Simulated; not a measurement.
# Cs2Au2S2, a composed functional: a self-consistent calculation at fixed positions

Program: an electronic-structure code (development build), plane waves with its own PAW datasets. The cell is a known structure type with other elements put in, then strained and with its atoms displaced. It was generated, and needn't be a real material.

## Input

Lengths are in Å, energies in eV and positions fractional. Keys for the starting density, mixing and convergence are left out.

```yaml
crystal:
  lattice:
    - [2.693472, 5.088175, -0.129529]
    - [-2.539327, 4.99918, 0.008043]
    - [-0.225937, -0.115192, 9.139257]
  atoms:
    - { symbol: Cs, position: [0.030318, 0.962466, 0.003759] }
    - { symbol: Cs, position: [0.025533, 0.975111, 0.485455] }
    - { symbol: Au, position: [0.677966, 0.684362, 0.233336] }
    - { symbol: Au, position: [0.352075, 0.339304, 0.746556] }
    - { symbol: S, position: [0.404408, 0.264212, 0.254653] }
    - { symbol: S, position: [0.657818, 0.645155, 0.752503] }
kpoints:
  mp_grid: { grid: [3, 3, 1], shift: [0, 0, 0] }
magnetization:
  spin_polarized: false
scf:
  occupations: { method: fermi_dirac }
hamiltonian:
  pseudopotentials: { kind: paw }
  xc:
    exchange: pbe
    correlation: pbe
    exx: { coeff: 0.488, omega: 0.114 }
basis:
  ecutwfc: 420
```

## Result

The hybrid ran on the mesh above. Its free energy and density were then corrected to a 4×4×2 mesh, by adding the change that a PBE run showed between the two meshes.

- Free energy: -39477.3682 eV per cell, -6579.5614 eV per atom (its zero depends on the PAW datasets)
- Valence electrons: 68
- k-points at the start of the run: 5
- Spin: not polarised

Electrons near each atom are the smooth valence density's integral over a sphere (radii in Å: Cs 1.40, Au 1.40, S 1.32). The spheres may overlap, only waves up to 11 Å⁻¹ are summed, and the values aren't ionic charges.

| Atom | Electrons |
|---|---|
| Cs 1 | 6.69 |
| Cs 2 | 6.68 |
| Au 3 | 17.60 |
| Au 4 | 17.52 |
| S 5 | 5.07 |
| S 6 | 5.02 |

Long-wave Fourier components of the smooth valence density, as the integral over the cell of the density times exp(-iG·r), in electrons:

| h k l | d, Å | Re | Im |
|---|---|---|---|
| 0 0 1 | 9.128 | 1.44 | -0.78 |
| 1 1 0 | 5.041 | -8.25 | 2.57 |
| 1 0 0 | 4.700 | -11.5 | 0.84 |
| 0 1 0 | 4.581 | -6.79 | 2.27 |
| 0 0 2 | 4.564 | -28.1 | -2.71 |
| 1 1 -1 | 4.457 | 16.7 | -5.88 |
| 1 1 1 | 4.370 | -18.3 | 3.03 |
| 1 0 -1 | 4.278 | -19.5 | 3.43 |
| 0 1 1 | 4.151 | 17.9 | -2.48 |
| 1 0 1 | 4.086 | 18.4 | -0.22 |
| 0 1 -1 | 4.040 | -18.9 | 6.79 |
| 1 1 -2 | 3.423 | 24.7 | -4.41 |
| 1 0 -2 | 3.370 | 22.7 | -4.93 |
| 1 1 2 | 3.345 | 20.9 | 0.25 |

This state isn't known to be the ground state.
